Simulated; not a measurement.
# Na2Al2O4P8, PBE: a self-consistent calculation at fixed positions

Program: an electronic-structure code (development build), plane waves with its own PAW datasets. The cell is a stack of two films. It was generated, and needn't be a real material.

## Input

Lengths are in Å, energies in eV and positions fractional. Keys for the starting density, mixing and convergence are left out.

```yaml
crystal:
  lattice:
    - [3.13179, -0.000706, -0.002213]
    - [0.001134, -5.07797, -0.012785]
    - [-0.011093, 0.039892, 15.660567]
  atoms:
    - { symbol: Na, position: [0.148166, 0.041444, 0.123821] }
    - { symbol: Na, position: [0.648216, 0.211371, 0.283408] }
    - { symbol: Al, position: [0.675953, 0.522181, 0.128929] }
    - { symbol: Al, position: [0.201614, 0.68813, 0.28733] }
    - { symbol: O, position: [0.185341, 0.706804, 0.054442] }
    - { symbol: O, position: [0.669826, 0.821243, 0.209] }
    - { symbol: O, position: [0.665363, 0.286247, 0.026744] }
    - { symbol: O, position: [0.185813, 0.433278, 0.192511] }
    - { symbol: P, position: [0.396557, 0.746149, 0.572559] }
    - { symbol: P, position: [0.918495, 0.747429, 0.87548] }
    - { symbol: P, position: [0.930824, 0.409609, 0.56701] }
    - { symbol: P, position: [0.38946, 0.400845, 0.880427] }
    - { symbol: P, position: [0.433079, 0.915935, 0.443268] }
    - { symbol: P, position: [0.941229, 0.921127, 0.757897] }
    - { symbol: P, position: [0.90517, 0.230494, 0.434475] }
    - { symbol: P, position: [0.400028, 0.227775, 0.75577] }
kpoints:
  mp_grid: { grid: [6, 4, 2], shift: [0.5, 0.0, 0.0] }
magnetization:
  spin_polarized: false
scf:
  occupations: { method: fermi_dirac }
  lower_state_search: "off"
hamiltonian:
  pseudopotentials: { kind: paw }
  xc: pbe
basis:
  ecutwfc: 420
```

## Result

- Free energy: -12360.8003 eV per cell, -772.5500 eV per atom (its zero depends on the PAW datasets)
- Energy extrapolated to zero smearing: -12360.6576 eV per cell
- Valence electrons: 88
- k-points at the start of the run: 24
- Spin: not polarised

Electrons near each atom are the smooth valence density's integral over a sphere (radii in Å: Na 1.40, Al 1.40, O 0.95, P 1.39). The spheres may overlap, only waves up to 11 Å⁻¹ are summed, and the values aren't ionic charges.

| Atom | Electrons |
|---|---|
| Na 1 | 8.74 |
| Na 2 | 8.61 |
| Al 3 | 3.05 |
| Al 4 | 2.30 |
| O 5 | 5.48 |
| O 6 | 5.71 |
| O 7 | 5.41 |
| O 8 | 5.81 |
| P 9 | 4.59 |
| P 10 | 4.68 |
| P 11 | 4.55 |
| P 12 | 4.54 |
| P 13 | 4.81 |
| P 14 | 4.99 |
| P 15 | 4.79 |
| P 16 | 4.87 |

Long-wave Fourier components of the smooth valence density, as its integral over the cell times exp(-iG·r), in electrons:

| h k l | d, Å | Re | Im |
|---|---|---|---|
| 0 0 1 | 15.660 | 10.6 | -17.2 |
| 0 0 2 | 7.830 | -5.55 | -9.97 |
| 0 0 3 | 5.220 | -11.9 | -1.59 |
| 0 1 0 | 5.078 | 3.06 | -5.61 |
| 0 1 -1 | 4.838 | 2.60 | 4.41 |
| 0 1 1 | 4.823 | -6.29 | -2.01 |
| 0 1 -2 | 4.270 | -8.58 | 4.06 |
| 0 1 2 | 4.251 | -0.01 | 2.92 |
| 0 0 4 | 3.915 | 4.61 | -5.56 |
| 0 1 -3 | 3.649 | -1.00 | 4.33 |
| 0 1 3 | 3.631 | -2.98 | -16.5 |
| 0 0 5 | 3.132 | 1.41 | -5.94 |
| 1 0 0 | 3.132 | -0.40 | -1.33 |
| 0 1 -4 | 3.108 | 1.13 | -6.06 |

This state isn't known to be the ground state.
